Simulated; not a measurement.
# YPb4Ti2, PBE0: a self-consistent calculation at fixed positions

Program: an electronic-structure code (development build), plane waves with its own PAW datasets. The cell is a known structure type with other elements put in, at an estimated volume. It was generated, and needn't be a real material.

## Input

Lengths are in Å, energies in eV and positions fractional. Keys for the starting density, mixing and convergence are left out.

```yaml
crystal:
  lattice:
    - [-3.792966, 3.792966, 3.09902]
    - [3.792966, -3.792966, 3.09902]
    - [3.792966, 3.792966, -3.09902]
  atoms:
    - { symbol: "Y", position: [0.0, 0.0, 0.0] }
    - { symbol: Pb, position: [0.303, 0.303, 0.606] }
    - { symbol: Pb, position: [0.303, 0.697, 0.0] }
    - { symbol: Pb, position: [0.697, 0.697, 0.394] }
    - { symbol: Pb, position: [0.697, 0.303, 0.0] }
    - { symbol: Ti, position: [0.75, 0.25, 0.5] }
    - { symbol: Ti, position: [0.25, 0.75, 0.5] }
kpoints:
  mp_grid: { grid: [2, 2, 2], shift: [0, 0, 0] }
magnetization:
  spin_polarized: false
scf:
  occupations: { method: fermi_dirac }
hamiltonian:
  pseudopotentials: { kind: paw }
  xc: pbe0
basis:
  ecutwfc: 420
```

## Result

The hybrid ran on the mesh above. Its free energy and density were then corrected to a 4×4×4 mesh, by adding the change that a PBE run showed between the two meshes.

- Free energy: -56476.8667 eV per cell, -8068.1238 eV per atom (its zero depends on the PAW datasets)
- Valence electrons: 91
- k-points at the start of the run: 4
- Spin: not polarised

Electrons near each atom are the smooth valence density's integral over a sphere (radii in Å: Y 1.40, Pb 1.40, Ti 1.40). The spheres may overlap, only waves up to 11 Å⁻¹ are summed, and the values aren't ionic charges.

| Atom | Electrons |
|---|---|
| Y 1 | 8.68 |
| Pb 2 | 12.14 |
| Pb 3 | 12.14 |
| Pb 4 | 12.14 |
| Pb 5 | 12.14 |
| Ti 6 | 10.53 |
| Ti 7 | 10.53 |

Long-wave Fourier components of the smooth valence density, as its integral over the cell times exp(-iG·r), in electrons:

| h k l | d, Å | Re | Im |
|---|---|---|---|
| 0 0 1 | 5.364 | -6.95 | 0.00 |
| 1 -1 0 | 5.364 | -6.95 | 0.00 |
| 0 1 0 | 4.800 | -6.17 | 0.00 |
| 0 1 -1 | 4.800 | -6.17 | 0.00 |
| 1 0 0 | 4.800 | -6.17 | 0.00 |
| 1 0 -1 | 4.800 | -6.17 | 0.00 |
| 1 -1 1 | 3.793 | -5.63 | 0.00 |
| 1 -1 -1 | 3.793 | -5.63 | 0.00 |
| 1 1 -1 | 3.099 | 21.8 | 0.00 |
| 0 1 1 | 2.976 | 12.7 | 0.00 |
| 0 1 -2 | 2.976 | 12.7 | 0.00 |
| 1 0 1 | 2.976 | 12.7 | 0.00 |
| 1 0 -2 | 2.976 | 12.7 | 0.00 |
| 1 -2 0 | 2.976 | 12.7 | 0.00 |

This state isn't known to be the ground state.
